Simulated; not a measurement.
# Ga4Cl4Te4, PBE: a self-consistent calculation at fixed positions

Program: an electronic-structure code (development build), plane waves with its own PAW datasets. The cell is strained, with displaced atoms. It was generated, and needn't be a real material.

## Input

Lengths are in Å, energies in eV and positions fractional. Keys for the starting density, mixing and convergence are left out.

```yaml
crystal:
  lattice:
    - [5.970089, -0.010527, 0.02084]
    - [-0.026022, 14.445429, 0.186487]
    - [0.014537, 0.052623, 4.045735]
  atoms:
    - { symbol: Ga, position: [0.009773, 0.308579, 0.03273] }
    - { symbol: Ga, position: [0.002207, 0.686581, 0.960913] }
    - { symbol: Ga, position: [0.526775, 0.194556, 0.514745] }
    - { symbol: Ga, position: [0.484635, 0.807142, 0.489986] }
    - { symbol: Cl, position: [0.266381, 0.427065, 0.989403] }
    - { symbol: Cl, position: [0.708768, 0.569445, 0.007557] }
    - { symbol: Cl, position: [0.777476, 0.071727, 0.512927] }
    - { symbol: Cl, position: [0.268543, 0.923098, 0.514775] }
    - { symbol: Te, position: [0.24589, 0.148852, 0.039161] }
    - { symbol: Te, position: [0.773145, 0.838463, 0.011954] }
    - { symbol: Te, position: [0.750702, 0.343869, 0.485087] }
    - { symbol: Te, position: [0.260617, 0.649927, 0.515258] }
kpoints:
  mp_grid: { grid: [3, 2, 5], shift: [0.5, 0.5, 0.5] }
magnetization:
  spin_polarized: false
scf:
  occupations: { method: cold, width: 0.1404 }
  lower_state_search: "off"
hamiltonian:
  pseudopotentials: { kind: paw }
  xc: pbe
basis:
  ecutwfc: 420
```

## Result

- Free energy: -47377.6491 eV per cell, -3948.1374 eV per atom (its zero depends on the PAW datasets)
- Energy extrapolated to zero smearing: -47377.6491 eV per cell
- Valence electrons: 144
- k-points at the start of the run: 15
- Spin: not polarised

Electrons near each atom are the smooth valence density's integral over a sphere (radii in Å: Ga 1.40, Cl 1.28, Te 1.40). The spheres may overlap, only waves up to 11 Å⁻¹ are summed, and the values aren't ionic charges.

| Atom | Electrons |
|---|---|
| Ga 1 | 12.08 |
| Ga 2 | 12.05 |
| Ga 3 | 12.02 |
| Ga 4 | 12.18 |
| Cl 5 | 6.19 |
| Cl 6 | 6.16 |
| Cl 7 | 6.18 |
| Cl 8 | 6.26 |
| Te 9 | 14.08 |
| Te 10 | 14.13 |
| Te 11 | 14.20 |
| Te 12 | 14.17 |

Long-wave Fourier components of the smooth valence density, as its integral over the cell times exp(-iG·r), in electrons:

| h k l | d, Å | Re | Im |
|---|---|---|---|
| 0 1 0 | 14.442 | -1.18 | 0.22 |
| 0 2 0 | 7.221 | -40.4 | -1.19 |
| 1 0 0 | 5.970 | -0.14 | -0.28 |
| 1 -1 0 | 5.524 | -14.7 | 0.87 |
| 1 1 0 | 5.510 | -9.95 | -0.48 |
| 0 3 0 | 4.814 | 0.08 | -0.30 |
| 1 -2 0 | 4.609 | 26.4 | -3.12 |
| 1 2 0 | 4.593 | -28.2 | -1.49 |
| 0 0 1 | 4.045 | -0.71 | -2.04 |
| 0 1 1 | 3.921 | -11.5 | -0.99 |
| 0 1 -1 | 3.869 | 0.14 | 2.21 |
| 1 -3 0 | 3.754 | 33.4 | 0.33 |
| 1 3 0 | 3.741 | 33.4 | -2.74 |
| 0 4 0 | 3.610 | -32.3 | -4.01 |

This state isn't known to be the ground state.
